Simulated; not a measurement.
# Pt3Lu, PBE0: a self-consistent calculation at fixed positions

Program: an electronic-structure code (development build), plane waves with its own PAW datasets. The cell is strained, with displaced atoms. It was generated, and needn't be a real material.

## Input

Lengths are in Å, energies in eV and positions fractional. Keys for the starting density, mixing and convergence are left out.

```yaml
crystal:
  lattice:
    - [4.019434, -0.020384, -0.04062]
    - [-0.020384, 3.882651, -0.013043]
    - [-0.04062, -0.013043, 3.981521]
  atoms:
    - { symbol: Pt, position: [0.012688, 0.481546, 0.540333] }
    - { symbol: Pt, position: [0.515958, 0.995386, 0.483871] }
    - { symbol: Pt, position: [0.469188, 0.497376, 0.004582] }
    - { symbol: Lu, position: [0.014737, 0.008033, 0.013919] }
kpoints:
  mp_grid: { grid: [3, 4, 3], shift: [0, 0, 0] }
magnetization:
  spin_polarized: false
scf:
  occupations: { method: fermi_dirac }
hamiltonian:
  pseudopotentials: { kind: paw }
  xc: pbe0
basis:
  ecutwfc: 420
```

## Result

The hybrid ran on the mesh above. Its free energy and density were then corrected to a 5×5×5 mesh, by adding the change that a PBE run showed between the two meshes.

- Free energy: -52300.8397 eV per cell, -13075.2099 eV per atom (its zero depends on the PAW datasets)
- Valence electrons: 79
- k-points at the start of the run: 19
- Spin: not polarised

Electrons near each atom are the smooth valence density's integral over a sphere (radii in Å: Pt 1.40, Lu 1.40). The spheres may overlap, only waves up to 11 Å⁻¹ are summed, and the values aren't ionic charges.

| Atom | Electrons |
|---|---|
| Pt 1 | 17.27 |
| Pt 2 | 17.24 |
| Pt 3 | 17.29 |
| Lu 4 | 23.36 |

Long-wave Fourier components of the smooth valence density, as its integral over the cell times exp(-iG·r), in electrons:

| h k l | d, Å | Re | Im |
|---|---|---|---|
| 1 0 0 | 4.019 | 6.59 | -4.17 |
| 0 0 1 | 3.981 | 6.82 | -0.12 |
| 0 1 0 | 3.882 | 6.47 | -2.37 |
| 1 0 -1 | 2.857 | 6.53 | -6.30 |
| 1 -1 0 | 2.807 | 6.45 | 4.41 |
| 1 0 1 | 2.800 | 6.78 | -1.30 |
| 0 1 -1 | 2.789 | 5.67 | 4.55 |
| 1 1 0 | 2.778 | 5.97 | 0.10 |
| 0 1 1 | 2.770 | 6.17 | -4.83 |
| 1 -1 -1 | 2.304 | 37.8 | 0.92 |
| 1 1 -1 | 2.299 | 37.4 | 2.00 |
| 1 -1 1 | 2.284 | 36.8 | -4.30 |
| 1 1 1 | 2.258 | 36.6 | -3.23 |
| 2 0 0 | 2.009 | 30.9 | -2.19 |

This state isn't known to be the ground state.
